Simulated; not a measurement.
# Sm2O2Cl2, a composed functional: a self-consistent calculation at fixed positions

Program: an electronic-structure code (development build), plane waves with its own PAW datasets. The cell is a known structure type with other elements put in, at an estimated volume. It was generated, and needn't be a real material.

## Input

Lengths are in Å, energies in eV and positions fractional. Keys for the starting density, mixing and convergence are left out.

```yaml
crystal:
  lattice:
    - [4.028787, 0.0, 0.0]
    - [0.0, 4.028787, 0.0]
    - [0.0, 0.0, 6.772658]
  atoms:
    - { symbol: Sm, position: [0.0, 0.5, 0.18] }
    - { symbol: Sm, position: [0.5, 0.0, 0.82] }
    - { symbol: O, position: [0.0, 0.0, 0.0] }
    - { symbol: O, position: [0.5, 0.5, 0.0] }
    - { symbol: Cl, position: [0.0, 0.5, 0.64] }
    - { symbol: Cl, position: [0.5, 0.0, 0.36] }
kpoints:
  mp_grid: { grid: [5, 5, 3], shift: [0.5, 0.5, 0.5] }
magnetization:
  spin_polarized: false
scf:
  occupations: { method: cold, width: 0.0547 }
  lower_state_search: "off"
hamiltonian:
  pseudopotentials: { kind: paw }
  xc: { exchange: { rpbe: 0.59, slater: 0.41 }, correlation: pbesol }
basis:
  ecutwfc: 420
```

## Result

- Free energy: -19557.1277 eV per cell, -3259.5213 eV per atom (its zero depends on the PAW datasets)
- Energy extrapolated to zero smearing: -19557.1164 eV per cell
- Valence electrons: 58
- k-points at the start of the run: 12
- Spin: not polarised

Electrons near each atom are the smooth valence density's integral over a sphere (radii in Å: Sm 1.40, O 0.95, Cl 1.28). The spheres may overlap, only waves up to 11 Å⁻¹ are summed, and the values aren't ionic charges.

| Atom | Electrons |
|---|---|
| Sm 1 | 13.66 |
| Sm 2 | 13.66 |
| O 3 | 5.63 |
| O 4 | 5.63 |
| Cl 5 | 6.21 |
| Cl 6 | 6.21 |

Long-wave Fourier components of the smooth valence density, as its integral over the cell times exp(-iG·r), in electrons:

| h k l | d, Å | Re | Im |
|---|---|---|---|
| 0 0 1 | 6.773 | 15.4 | 0.00 |
| 0 1 1 | 3.462 | 0.00 | 11.2 |
| 0 1 -1 | 3.462 | 0.00 | -11.2 |
| 1 0 1 | 3.462 | 0.00 | -11.2 |
| 1 0 -1 | 3.462 | 0.00 | 11.2 |
| 0 0 2 | 3.386 | -4.01 | 0.00 |
| 1 1 0 | 2.849 | -14.2 | 0.00 |
| 1 -1 0 | 2.849 | -14.2 | 0.00 |
| 1 1 1 | 2.626 | 5.41 | 0.00 |
| 1 1 -1 | 2.626 | 5.41 | 0.00 |
| 1 -1 1 | 2.626 | 5.41 | 0.00 |
| 1 -1 -1 | 2.626 | 5.41 | 0.00 |
| 0 1 2 | 2.592 | 0.00 | 16.8 |
| 0 1 -2 | 2.592 | 0.00 | -16.8 |

This state isn't known to be the ground state.
